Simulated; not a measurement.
# P3O8K, a composed functional: a self-consistent calculation at fixed positions

Program: an electronic-structure code (development build), plane waves with its own PAW datasets. The cell is a known structure type with other elements put in, at an estimated volume, with no exact symmetry. It was generated, and needn't be a real material.

## Input

Lengths are in Å, energies in eV and positions fractional. Keys for the starting density, mixing and convergence are left out.

```yaml
crystal:
  lattice:
    - [4.50352876, 2.80114193, 0.01385658]
    - [4.61241418, -2.97173635, -0.0152846]
    - [0.71048408, -0.05387262, -8.06488217]
  atoms:
    - { symbol: P, position: [0.623986, 0.623346, 0.706837] }
    - { symbol: P, position: [0.379084, 0.390549, 0.286573] }
    - { symbol: O, position: [0.227787, 0.211487, 0.449268] }
    - { symbol: O, position: [0.795309, 0.768332, 0.551512] }
    - { symbol: P, position: [0.014088, 0.990083, 0.50874] }
    - { symbol: K, position: [0.000877, 0.989054, 0.993549] }
    - { symbol: O, position: [0.274475, 0.755431, 0.683701] }
    - { symbol: O, position: [0.220085, 0.729287, 0.330063] }
    - { symbol: O, position: [0.736188, 0.236961, 0.321255] }
    - { symbol: O, position: [0.77159, 0.257125, 0.675111] }
    - { symbol: O, position: [0.679119, 0.695956, 0.906505] }
    - { symbol: O, position: [0.309967, 0.317074, 0.100945] }
kpoints:
  mp_grid: { grid: [4, 4, 3], shift: [0.0, 0.5, 0.0] }
magnetization:
  spin_polarized: false
scf:
  occupations: { method: fermi_dirac, width: 0.0133 }
  lower_state_search: "off"
hamiltonian:
  pseudopotentials: { kind: paw }
  xc: { exchange: r2scan, correlation: pbesol }
basis:
  ecutwfc: 500
```

## Result

- Free energy: -8381.9387 eV per cell, -698.4949 eV per atom (its zero depends on the PAW datasets)
- Energy extrapolated to zero smearing: -8381.9387 eV per cell
- Valence electrons: 72
- k-points at the start of the run: 24
- Spin: not polarised

Electrons near each atom are the smooth valence density's integral over a sphere (radii in Å: P 1.39, O 0.95, K 1.40). The spheres may overlap, only waves up to 11 Å⁻¹ are summed, and the values aren't ionic charges.

| Atom | Electrons |
|---|---|
| P 1 | 5.79 |
| P 2 | 6.00 |
| O 3 | 5.55 |
| O 4 | 5.59 |
| P 5 | 4.38 |
| K 6 | 7.79 |
| O 7 | 5.69 |
| O 8 | 5.66 |
| O 9 | 5.62 |
| O 10 | 5.58 |
| O 11 | 5.54 |
| O 12 | 5.61 |

Long-wave Fourier components of the smooth valence density, as its integral over the cell times exp(-iG·r), in electrons:

| h k l | d, Å | Re | Im |
|---|---|---|---|
| 0 0 1 | 8.065 | -9.74 | 0.43 |
| 0 1 0 | 4.952 | 2.91 | 1.04 |
| 1 0 0 | 4.790 | 3.84 | -0.45 |
| 1 1 0 | 4.538 | 12.8 | 1.08 |
| 0 1 1 | 4.330 | -12.5 | 1.22 |
| 1 0 1 | 4.189 | -12.7 | 0.25 |
| 0 1 -1 | 4.117 | 12.3 | -0.41 |
| 1 1 1 | 4.112 | 9.65 | 0.58 |
| 1 0 -1 | 4.052 | 10.6 | 0.20 |
| 0 0 2 | 4.032 | 3.71 | 0.32 |
| 1 1 -1 | 3.815 | -12.6 | -0.42 |
| 0 1 2 | 3.217 | 6.75 | 1.80 |
| 1 1 2 | 3.155 | -9.45 | 0.47 |
| 1 0 2 | 3.144 | 7.64 | 0.11 |

This state isn't known to be the ground state.
